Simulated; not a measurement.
# Sb4Ag4Mg4, PBE: a self-consistent calculation at fixed positions

Program: an electronic-structure code (development build), plane waves with its own PAW datasets. The cell is a slab in vacuum. It was generated, and needn't be a real material.

## Input

Lengths are in Å, energies in eV and positions fractional. Keys for the starting density, mixing and convergence are left out.

```yaml
crystal:
  lattice:
    - [4.191095, 0.0, 0.0]
    - [0.027213, 6.731314, 0.0]
    - [0.0, 0.0, 17.21427]
  atoms:
    - { symbol: Sb, position: [0.245453, 0.736238, 0.056677] }
    - { symbol: Sb, position: [0.274667, 0.691707, 0.319722] }
    - { symbol: Sb, position: [0.764603, 0.238068, 0.187641] }
    - { symbol: Sb, position: [0.743772, 0.223944, 0.444985] }
    - { symbol: Ag, position: [0.276454, 0.972655, 0.197617] }
    - { symbol: Ag, position: [0.301346, 0.967551, 0.446352] }
    - { symbol: Ag, position: [0.768222, 0.991625, 0.060725] }
    - { symbol: Ag, position: [0.72988, 0.971795, 0.313397] }
    - { symbol: Mg, position: [0.261191, 0.318064, 0.066357] }
    - { symbol: Mg, position: [0.299696, 0.301072, 0.319043] }
    - { symbol: Mg, position: [0.775387, 0.639459, 0.188828] }
    - { symbol: Mg, position: [0.790361, 0.611238, 0.445948] }
kpoints:
  mp_grid: { grid: [4, 3, 1], shift: [0.0, 0.0, 0.0] }
magnetization:
  spin_polarized: false
scf:
  occupations: { method: gaussian, width: 0.025 }
  lower_state_search: "off"
hamiltonian:
  pseudopotentials: { kind: paw }
  xc: pbe
basis:
  ecutwfc: 420
```

## Result

- Free energy: -63994.6534 eV per cell, -5332.8878 eV per atom (its zero depends on the PAW datasets)
- Energy extrapolated to zero smearing: -63994.6515 eV per cell
- Valence electrons: 176
- k-points at the start of the run: 7
- Spin: not polarised

Electrons near each atom are the smooth valence density's integral over a sphere (radii in Å: Sb 1.40, Ag 1.40, Mg 1.40). The spheres may overlap, only waves up to 11 Å⁻¹ are summed, and the values aren't ionic charges.

| Atom | Electrons |
|---|---|
| Sb 1 | 13.15 |
| Sb 2 | 13.29 |
| Sb 3 | 13.31 |
| Sb 4 | 13.24 |
| Ag 5 | 18.21 |
| Ag 6 | 18.11 |
| Ag 7 | 18.13 |
| Ag 8 | 18.21 |
| Mg 9 | 8.81 |
| Mg 10 | 8.96 |
| Mg 11 | 8.88 |
| Mg 12 | 8.84 |

Long-wave Fourier components of the smooth valence density, as the integral over the cell of the density times exp(-iG·r), in electrons:

| h k l | d, Å | Re | Im |
|---|---|---|---|
| 0 0 1 | 17.214 | -2.91 | -110 |
| 0 0 2 | 8.607 | 3.49 | 0.89 |
| 0 1 0 | 6.731 | 46.5 | 5.69 |
| 0 1 1 | 6.269 | 3.83 | -23.8 |
| 0 1 -1 | 6.269 | -3.16 | 33.6 |
| 0 0 3 | 5.738 | -1.54 | -38.0 |
| 0 1 2 | 5.302 | -0.54 | -1.65 |
| 0 1 -2 | 5.302 | 3.61 | 1.31 |
| 0 1 3 | 4.367 | -2.09 | 4.27 |
| 0 1 -3 | 4.367 | -1.72 | 21.4 |
| 0 0 4 | 4.304 | 9.00 | -0.77 |
| 1 0 0 | 4.191 | -8.12 | 0.92 |
| 1 0 1 | 4.072 | 7.47 | 2.84 |
| 1 0 -1 | 4.072 | 6.49 | -9.77 |

This state isn't known to be the ground state.
